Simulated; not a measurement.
# Pd3Sc, r2SCAN: a self-consistent calculation at fixed positions

Program: an electronic-structure code (development build), plane waves with its own PAW datasets. The cell is a known structure type with other elements put in, then strained and with its atoms displaced. It was generated, and needn't be a real material.

## Input

Lengths are in Å, energies in eV and positions fractional. Keys for the starting density, mixing and convergence are left out.

```yaml
crystal:
  lattice:
    - [3.900767, 0.001002, -0.012072]
    - [0.001002, 3.904255, 0.004506]
    - [-0.012072, 0.004506, 3.895032]
  atoms:
    - { symbol: Pd, position: [0.996462, 0.498144, 0.5257] }
    - { symbol: Pd, position: [0.495576, 0.048445, 0.503061] }
    - { symbol: Pd, position: [0.47481, 0.513924, 0.037712] }
    - { symbol: Sc, position: [0.97639, 0.992408, 0.986505] }
kpoints:
  mp_grid: { grid: [5, 5, 5], shift: [0.0, 0.0, 0.0] }
magnetization:
  spin_polarized: false
scf:
  occupations: { method: fermi_dirac }
  lower_state_search: "off"
hamiltonian:
  pseudopotentials: { kind: paw }
  xc: r2scan
basis:
  ecutwfc: 500
```

## Result

- Free energy: -23100.9869 eV per cell, -5775.2467 eV per atom (its zero depends on the PAW datasets)
- Energy extrapolated to zero smearing: -23100.9441 eV per cell
- Valence electrons: 65
- k-points at the start of the run: 63
- Spin: not polarised

Electrons near each atom are the smooth valence density's integral over a sphere (radii in Å: Pd 1.40, Sc 1.40). The spheres may overlap, only waves up to 11 Å⁻¹ are summed, and the values aren't ionic charges.

| Atom | Electrons |
|---|---|
| Pd 1 | 17.56 |
| Pd 2 | 17.57 |
| Pd 3 | 17.56 |
| Sc 4 | 9.79 |

Long-wave Fourier components of the smooth valence density, as its integral over the cell times exp(-iG·r), in electrons:

| h k l | d, Å | Re | Im |
|---|---|---|---|
| 0 1 0 | 3.904 | -6.78 | -2.71 |
| 1 0 0 | 3.901 | -6.10 | -1.12 |
| 0 0 1 | 3.895 | -6.42 | -0.08 |
| 1 0 -1 | 2.765 | -4.05 | -5.32 |
| 0 1 1 | 2.761 | -4.08 | 6.08 |
| 1 1 0 | 2.760 | -4.76 | 4.51 |
| 1 -1 0 | 2.759 | -4.81 | -0.41 |
| 0 1 -1 | 2.754 | -4.65 | 3.09 |
| 1 0 1 | 2.748 | -5.04 | 3.80 |
| 1 -1 -1 | 2.258 | 29.3 | 8.63 |
| 1 1 -1 | 2.255 | 30.0 | 2.64 |
| 1 1 1 | 2.249 | 30.0 | -3.78 |
| 1 -1 1 | 2.245 | 30.1 | 2.30 |
| 0 2 0 | 1.952 | 23.9 | -4.78 |

This state isn't known to be the ground state.
